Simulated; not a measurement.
# I2O2Br2, PBE: a self-consistent calculation at fixed positions

Program: an electronic-structure code (development build), plane waves with its own PAW datasets. The cell is strained, with displaced atoms. It was generated, and needn't be a real material.

## Input

Lengths are in Å, energies in eV and positions fractional. Keys for the starting density, mixing and convergence are left out.

```yaml
crystal:
  lattice:
    - [4.012871, -0.000856, -0.00318]
    - [-0.000763, 3.567679, 7.9e-05]
    - [-0.006793, 0.00019, 8.538909]
  atoms:
    - { symbol: I, position: [0.972175, 0.525188, 0.102356] }
    - { symbol: I, position: [0.513626, 0.026576, 0.89972] }
    - { symbol: O, position: [0.017729, 0.999846, 0.981003] }
    - { symbol: O, position: [0.469313, 0.503164, 0.005376] }
    - { symbol: Br, position: [0.991424, 0.973851, 0.336352] }
    - { symbol: Br, position: [0.505385, 0.502966, 0.653144] }
kpoints:
  mp_grid: { grid: [5, 5, 2], shift: [0.5, 0.0, 0.0] }
magnetization:
  spin_polarized: false
scf:
  occupations: { method: fermi_dirac }
  lower_state_search: "off"
hamiltonian:
  pseudopotentials: { kind: paw }
  xc: pbe
basis:
  ecutwfc: 420
```

## Result

- Free energy: -21714.5511 eV per cell, -3619.0919 eV per atom (its zero depends on the PAW datasets)
- Energy extrapolated to zero smearing: -21714.5097 eV per cell
- Valence electrons: 60
- k-points at the start of the run: 26
- Spin: not polarised

Electrons near each atom are the smooth valence density's integral over a sphere (radii in Å: I 1.40, O 0.95, Br 1.40). The spheres may overlap, only waves up to 11 Å⁻¹ are summed, and the values aren't ionic charges.

| Atom | Electrons |
|---|---|
| I 1 | 15.43 |
| I 2 | 15.53 |
| O 3 | 5.83 |
| O 4 | 5.88 |
| Br 5 | 6.11 |
| Br 6 | 6.09 |

Long-wave Fourier components of the smooth valence density, as its integral over the cell times exp(-iG·r), in electrons:

| h k l | d, Å | Re | Im |
|---|---|---|---|
| 0 0 1 | 8.539 | 29.7 | 0.12 |
| 0 0 2 | 4.269 | 13.7 | 0.43 |
| 1 0 0 | 4.013 | -0.15 | 2.03 |
| 1 0 -1 | 3.634 | -0.67 | 19.9 |
| 1 0 1 | 3.630 | 0.78 | -18.4 |
| 0 1 0 | 3.568 | -0.12 | 0.68 |
| 0 1 1 | 3.292 | 2.71 | 7.43 |
| 0 1 -1 | 3.292 | -2.22 | -8.07 |
| 1 0 -2 | 2.926 | -1.54 | 11.7 |
| 1 0 2 | 2.922 | 0.18 | -12.9 |
| 0 0 3 | 2.846 | 6.99 | 1.65 |
| 0 1 2 | 2.738 | 2.35 | 22.8 |
| 0 1 -2 | 2.738 | -2.67 | -23.1 |
| 1 -1 0 | 2.667 | -5.15 | -3.52 |

This state isn't known to be the ground state.
